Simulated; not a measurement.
# CaO, PBEsol: a self-consistent calculation at fixed positions

Program: an electronic-structure code (development build), plane waves with its own PAW datasets. The cell matches entry 9006701 of the Crystallography Open Database, at 1.016 times its volume per atom.

## Input

Lengths are in Å, energies in eV and positions fractional. Keys for the starting density, mixing and convergence are left out.

```yaml
crystal:
  lattice:
    - [0.0, 2.44642802, 2.44642802]
    - [2.44642802, 0.0, 2.44642802]
    - [2.44642802, 2.44642802, 0.0]
  atoms:
    - { symbol: Ca, position: [0.0, 0.0, 0.0] }
    - { symbol: O, position: [0.5, 0.5, 0.5] }
kpoints:
  mp_grid: { grid: [6, 6, 6], shift: [0.0, 0.0, 0.0] }
magnetization:
  spin_polarized: false
scf:
  occupations: { method: cold, width: 0.0181 }
  lower_state_search: "off"
hamiltonian:
  pseudopotentials: { kind: paw }
  xc: pbesol
basis:
  ecutwfc: 420
```

## Result

- Free energy: -2358.0486 eV per cell, -1179.0243 eV per atom (its zero depends on the PAW datasets)
- Energy extrapolated to zero smearing: -2358.0486 eV per cell
- Valence electrons: 16
- k-points at the start of the run: 16
- Spin: not polarised

Electrons near each atom are the smooth valence density's integral over a sphere (radii in Å: Ca 1.40, O 0.95). The spheres may overlap, only waves up to 11 Å⁻¹ are summed, and the values aren't ionic charges.

| Atom | Electrons |
|---|---|
| Ca 1 | 8.59 |
| O 2 | 5.61 |

Long-wave Fourier components of the smooth valence density, as its integral over the cell times exp(-iG·r), in electrons:

| h k l | d, Å | Re | Im |
|---|---|---|---|
| 0 0 1 | 2.825 | 0.99 | 0.00 |
| 0 1 0 | 2.825 | 0.99 | 0.00 |
| 1 0 0 | 2.825 | 0.99 | 0.00 |
| 1 1 1 | 2.825 | 0.99 | 0.00 |
| 0 1 1 | 2.446 | 8.53 | 0.00 |
| 1 0 1 | 2.446 | 8.53 | 0.00 |
| 1 1 0 | 2.446 | 8.53 | 0.00 |
| 0 1 -1 | 1.730 | 5.09 | 0.00 |
| 1 0 -1 | 1.730 | 5.09 | 0.00 |
| 1 1 2 | 1.730 | 5.09 | 0.00 |
| 1 2 1 | 1.730 | 5.09 | 0.00 |
| 1 -1 0 | 1.730 | 5.09 | 0.00 |
| 2 1 1 | 1.730 | 5.09 | 0.00 |
| 0 1 2 | 1.475 | 0.25 | 0.00 |

This state isn't known to be the ground state.
